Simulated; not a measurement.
# Tb4Bi4, r2SCAN +U: a self-consistent calculation at fixed positions

Program: an electronic-structure code (development build), plane waves with its own PAW datasets. The cell is disordered. It was generated, and needn't be a real material.

## Input

Lengths are in Å, energies in eV and positions fractional. Keys for the starting density, mixing and convergence are left out.

```yaml
crystal:
  lattice:
    - [6.526683, -0.747911, 0.524063]
    - [-1.417142, 5.982675, -0.163388]
    - [-0.276479, 0.722581, 7.433216]
  atoms:
    - { symbol: Tb, position: [0.238881, 0.819337, 0.74788] }
    - { symbol: Tb, position: [0.482049, 0.068281, 0.307945] }
    - { symbol: Tb, position: [0.81846, 0.057581, 0.674492] }
    - { symbol: Tb, position: [0.484149, 0.398223, 0.874953] }
    - { symbol: Bi, position: [0.298588, 0.50515, 0.268657] }
    - { symbol: Bi, position: [0.920071, 0.33504, 0.040326] }
    - { symbol: Bi, position: [0.708048, 0.581065, 0.462858] }
    - { symbol: Bi, position: [0.003375, 0.842456, 0.140803] }
kpoints:
  mp_grid: { grid: [3, 3, 3], shift: [0.0, 0.0, 0.5] }
magnetization:
  spin_polarized: false
scf:
  occupations: { method: gaussian, width: 0.2197 }
hamiltonian:
  pseudopotentials: { kind: paw }
  xc: r2scan
  hubbard:
    projectors: all-electron-ortho-atomic
    sites: [{ species: Tb, l: f, u_eff: 3.41 }]
basis:
  ecutwfc: 500
```

## Result

- Free energy: -89448.1462 eV per cell, -11181.0183 eV per atom (its zero depends on the PAW datasets)
- Energy extrapolated to zero smearing: -89447.9629 eV per cell
- Valence electrons: 136
- k-points at the start of the run: 14
- Spin: not polarised

Electrons near each atom are the smooth valence density's integral over a sphere (radii in Å: Tb 1.40, Bi 1.40). The spheres may overlap, only waves up to 11 Å⁻¹ are summed, and the values aren't ionic charges.

| Atom | Electrons |
|---|---|
| Tb 1 | 16.67 |
| Tb 2 | 16.69 |
| Tb 3 | 16.65 |
| Tb 4 | 16.66 |
| Bi 5 | 12.93 |
| Bi 6 | 12.96 |
| Bi 7 | 12.93 |
| Bi 8 | 12.87 |

Eigenvalues of the Hubbard occupation matrices (for one spin):

- Tb 1 4f: 0.01 0.01 0.16 1.00 1.00 1.00 1.00
- Tb 2 4f: 0.01 0.03 0.12 1.00 1.00 1.00 1.00
- Tb 3 4f: 0.01 0.01 0.16 1.00 1.00 1.00 1.00
- Tb 4 4f: 0.01 0.01 0.15 1.00 1.00 1.00 1.00

Long-wave Fourier components of the smooth valence density, as its integral over the cell times exp(-iG·r), in electrons:

| h k l | d, Å | Re | Im |
|---|---|---|---|
| 0 0 1 | 7.438 | 4.80 | -1.53 |
| 1 0 0 | 6.184 | -8.12 | 1.04 |
| 0 1 0 | 5.758 | 0.91 | -1.31 |
| 1 -1 0 | 5.200 | -4.91 | -9.13 |
| 1 0 1 | 4.905 | 7.37 | -8.13 |
| 0 1 1 | 4.771 | -12.3 | -2.86 |
| 1 0 -1 | 4.618 | 16.6 | -13.3 |
| 0 1 -1 | 4.362 | -8.29 | -17.7 |
| 1 -1 -1 | 4.327 | 4.42 | -4.94 |
| 1 -1 1 | 4.199 | -4.77 | -1.35 |
| 0 0 2 | 3.719 | -25.1 | 3.34 |
| 1 1 0 | 3.636 | 24.5 | 15.4 |
| 1 1 1 | 3.395 | 15.7 | 35.0 |
| 1 0 2 | 3.277 | 21.7 | -12.0 |

This state isn't known to be the ground state.
